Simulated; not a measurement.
# InSmAg2, r2SCAN: a self-consistent calculation at fixed positions

Program: an electronic-structure code (development build), plane waves with its own PAW datasets. The cell is strained, with displaced atoms. It was generated, and needn't be a real material.

## Input

Lengths are in Å, energies in eV and positions fractional. Keys for the starting density, mixing and convergence are left out.

```yaml
crystal:
  lattice:
    - [0.008229, 3.528578, 3.547543]
    - [3.469554, 0.024393, 3.531379]
    - [3.514564, 3.557423, -0.020617]
  atoms:
    - { symbol: In, position: [0.981868, 0.98618, 0.043379] }
    - { symbol: Sm, position: [0.480126, 0.505174, 0.509288] }
    - { symbol: Ag, position: [0.240312, 0.256889, 0.238189] }
    - { symbol: Ag, position: [0.724309, 0.787093, 0.76696] }
kpoints:
  mp_grid: { grid: [5, 5, 5], shift: [0.5, 0.0, 0.5] }
magnetization:
  spin_polarized: false
scf:
  occupations: { method: fermi_dirac }
  lower_state_search: standard
hamiltonian:
  pseudopotentials: { kind: paw }
  xc: r2scan
basis:
  ecutwfc: 500
```

## Result

- Free energy: -29074.2265 eV per cell, -7268.5566 eV per atom (its zero depends on the PAW datasets)
- Energy extrapolated to zero smearing: -29074.1265 eV per cell
- Valence electrons: 67
- k-points at the start of the run: 63
- Spin: not polarised

Electrons near each atom are the smooth valence density's integral over a sphere (radii in Å: In 1.40, Sm 1.40, Ag 1.40). The spheres may overlap, only waves up to 11 Å⁻¹ are summed, and the values aren't ionic charges.

| Atom | Electrons |
|---|---|
| In 1 | 11.48 |
| Sm 2 | 13.73 |
| Ag 3 | 18.14 |
| Ag 4 | 18.14 |

Long-wave Fourier components of the smooth valence density, as its integral over the cell times exp(-iG·r), in electrons:

| h k l | d, Å | Re | Im |
|---|---|---|---|
| 0 0 1 | 4.104 | 0.81 | -1.96 |
| 1 1 1 | 4.072 | -5.64 | -0.88 |
| 1 0 0 | 4.059 | -3.04 | -0.47 |
| 0 1 0 | 4.034 | 1.24 | 0.78 |
| 1 1 0 | 3.550 | -9.68 | 3.42 |
| 1 0 1 | 3.530 | -9.48 | -3.37 |
| 0 1 1 | 3.487 | -8.87 | 1.75 |
| 0 1 -1 | 2.505 | 34.5 | -0.26 |
| 2 1 1 | 2.502 | 34.8 | 2.85 |
| 1 0 -1 | 2.501 | 34.0 | 6.37 |
| 1 1 2 | 2.500 | 34.0 | -3.53 |
| 1 2 1 | 2.475 | 33.7 | -3.67 |
| 1 -1 0 | 2.462 | 33.5 | 6.47 |
| 1 1 -1 | 2.146 | -1.89 | 1.52 |

This state isn't known to be the ground state.
